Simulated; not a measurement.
# S2Na2RbCs, a composed functional: a self-consistent calculation at fixed positions

Program: an electronic-structure code (development build), plane waves with its own PAW datasets. The cell is a crystal's, with a point defect. It was generated, and needn't be a real material.

## Input

Lengths are in Å, energies in eV and positions fractional. Keys for the starting density, mixing and convergence are left out.

```yaml
crystal:
  lattice:
    - [4.77078, -0.004183, 0.006865]
    - [-0.004183, 4.688553, -0.003686]
    - [0.011186, -0.006007, 7.529088]
  atoms:
    - { symbol: S, position: [0.246118, 0.201435, 0.191581] }
    - { symbol: S, position: [0.740664, 0.719049, 0.788222] }
    - { symbol: Na, position: [0.73067, 0.2496, 0.982129] }
    - { symbol: Na, position: [0.271468, 0.705522, 0.023331] }
    - { symbol: Rb, position: [0.254086, 0.258976, 0.608876] }
    - { symbol: Cs, position: [0.707816, 0.738406, 0.376907] }
kpoints:
  mp_grid: { grid: [4, 4, 3], shift: [0.0, 0.5, 0.0] }
magnetization:
  spin_polarized: false
scf:
  occupations: { method: fermi_dirac }
  lower_state_search: "off"
hamiltonian:
  pseudopotentials: { kind: paw }
  xc: { exchange: { rpbe: 0.12, b88: 0.88 }, correlation: pbe }
total_charge: 1
basis:
  ecutwfc: 420
```

## Result

- Free energy: -13769.7918 eV per cell, -2294.9653 eV per atom (its zero depends on the PAW datasets)
- Energy extrapolated to zero smearing: -13769.6686 eV per cell
- Valence electrons: 47
- k-points at the start of the run: 24
- Spin: not polarised

Electrons near each atom are the smooth valence density's integral over a sphere (radii in Å: S 1.32, Na 1.40, Rb 1.40, Cs 1.40). The spheres may overlap, only waves up to 11 Å⁻¹ are summed, and the values aren't ionic charges.

| Atom | Electrons |
|---|---|
| S 1 | 5.18 |
| S 2 | 5.15 |
| Na 3 | 8.30 |
| Na 4 | 8.32 |
| Rb 5 | 7.45 |
| Cs 6 | 6.68 |

Long-wave Fourier components of the smooth valence density, as its integral over the cell times exp(-iG·r), in electrons:

| h k l | d, Å | Re | Im |
|---|---|---|---|
| 0 0 1 | 7.529 | 8.70 | -0.35 |
| 1 0 0 | 4.771 | -3.77 | -0.93 |
| 0 1 0 | 4.689 | -2.36 | -0.94 |
| 1 0 1 | 4.035 | -3.64 | 1.15 |
| 1 0 -1 | 4.024 | 1.85 | 0.15 |
| 0 1 -1 | 3.983 | -2.60 | 1.75 |
| 0 1 1 | 3.977 | 0.11 | -1.28 |
| 0 0 2 | 3.764 | 9.01 | -2.11 |
| 1 -1 0 | 3.347 | 1.31 | 1.50 |
| 1 1 0 | 3.341 | -0.49 | -0.80 |
| 1 -1 1 | 3.062 | -16.2 | 1.87 |
| 1 1 1 | 3.055 | 16.1 | 0.78 |
| 1 -1 -1 | 3.055 | -17.1 | 0.12 |
| 1 1 -1 | 3.053 | 18.1 | 2.77 |

This state isn't known to be the ground state.
